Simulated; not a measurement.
# N4Na4Ni4, r2SCAN: a self-consistent calculation at fixed positions

Program: an electronic-structure code (development build), plane waves with its own PAW datasets. The cell is a known structure type with other elements put in, at an estimated volume. It was generated, and needn't be a real material.

## Input

Lengths are in Å, energies in eV and positions fractional. Keys for the starting density, mixing and convergence are left out.

```yaml
crystal:
  lattice:
    - [0.0, 0.0, 4.61799325]
    - [4.3856105, -4.3856105, 2.30899612]
    - [4.3856105, 4.3856105, -2.30899612]
  atoms:
    - { symbol: "N", position: [0.75, 0.18, 0.18] }
    - { symbol: "N", position: [0.07, 0.18, 0.82] }
    - { symbol: "N", position: [0.75, 0.82, 0.82] }
    - { symbol: "N", position: [0.43, 0.82, 0.18] }
    - { symbol: Na, position: [0.25, 0.18, 0.18] }
    - { symbol: Na, position: [0.57, 0.18, 0.82] }
    - { symbol: Na, position: [0.25, 0.82, 0.82] }
    - { symbol: Na, position: [0.93, 0.82, 0.18] }
    - { symbol: Ni, position: [0.897, 0.203, 0.497] }
    - { symbol: Ni, position: [0.9, 0.497, 0.797] }
    - { symbol: Ni, position: [0.603, 0.797, 0.503] }
    - { symbol: Ni, position: [0.6, 0.503, 0.203] }
kpoints:
  mp_grid: { grid: [5, 3, 3], shift: [0.5, 0.0, 0.0] }
magnetization:
  spin_polarized: false
scf:
  occupations: { method: fermi_dirac }
  lower_state_search: "off"
hamiltonian:
  pseudopotentials: { kind: paw }
  xc: r2scan
basis:
  ecutwfc: 500
```

## Result

- Free energy: -30868.8309 eV per cell, -2572.4026 eV per atom (its zero depends on the PAW datasets)
- Energy extrapolated to zero smearing: -30868.6542 eV per cell
- Valence electrons: 128
- k-points at the start of the run: 23
- Spin: not polarised

Electrons near each atom are the smooth valence density's integral over a sphere (radii in Å: N 1.02, Na 1.40, Ni 1.38). The spheres may overlap, only waves up to 11 Å⁻¹ are summed, and the values aren't ionic charges.

| Atom | Electrons |
|---|---|
| N 1 | 4.66 |
| N 2 | 4.66 |
| N 3 | 4.66 |
| N 4 | 4.66 |
| Na 5 | 8.65 |
| Na 6 | 8.65 |
| Na 7 | 8.65 |
| Na 8 | 8.65 |
| Ni 9 | 17.58 |
| Ni 10 | 17.58 |
| Ni 11 | 17.58 |
| Ni 12 | 17.58 |

Long-wave Fourier components of the smooth valence density, as its integral over the cell times exp(-iG·r), in electrons:

| h k l | d, Å | Re | Im |
|---|---|---|---|
| 0 0 1 | 6.202 | -1.68 | 0.00 |
| 0 1 0 | 6.202 | -1.68 | 0.00 |
| 0 1 -1 | 4.386 | -9.34 | 0.00 |
| 0 1 1 | 4.386 | -9.34 | 0.00 |
| 1 0 0 | 4.086 | 0.00 | 32.6 |
| 1 0 -1 | 4.086 | 0.00 | -32.6 |
| 1 1 0 | 4.086 | 0.00 | -32.6 |
| 1 1 -1 | 4.086 | 0.00 | 32.6 |
| 0 0 2 | 3.101 | -21.3 | 0.00 |
| 0 2 0 | 3.101 | -21.3 | 0.00 |
| 1 1 -2 | 2.990 | 0.00 | 1.81 |
| 1 0 1 | 2.990 | 0.00 | 1.81 |
| 1 0 -2 | 2.990 | 0.00 | -2.87 |
| 1 1 1 | 2.990 | 0.00 | -2.87 |

This state isn't known to be the ground state.
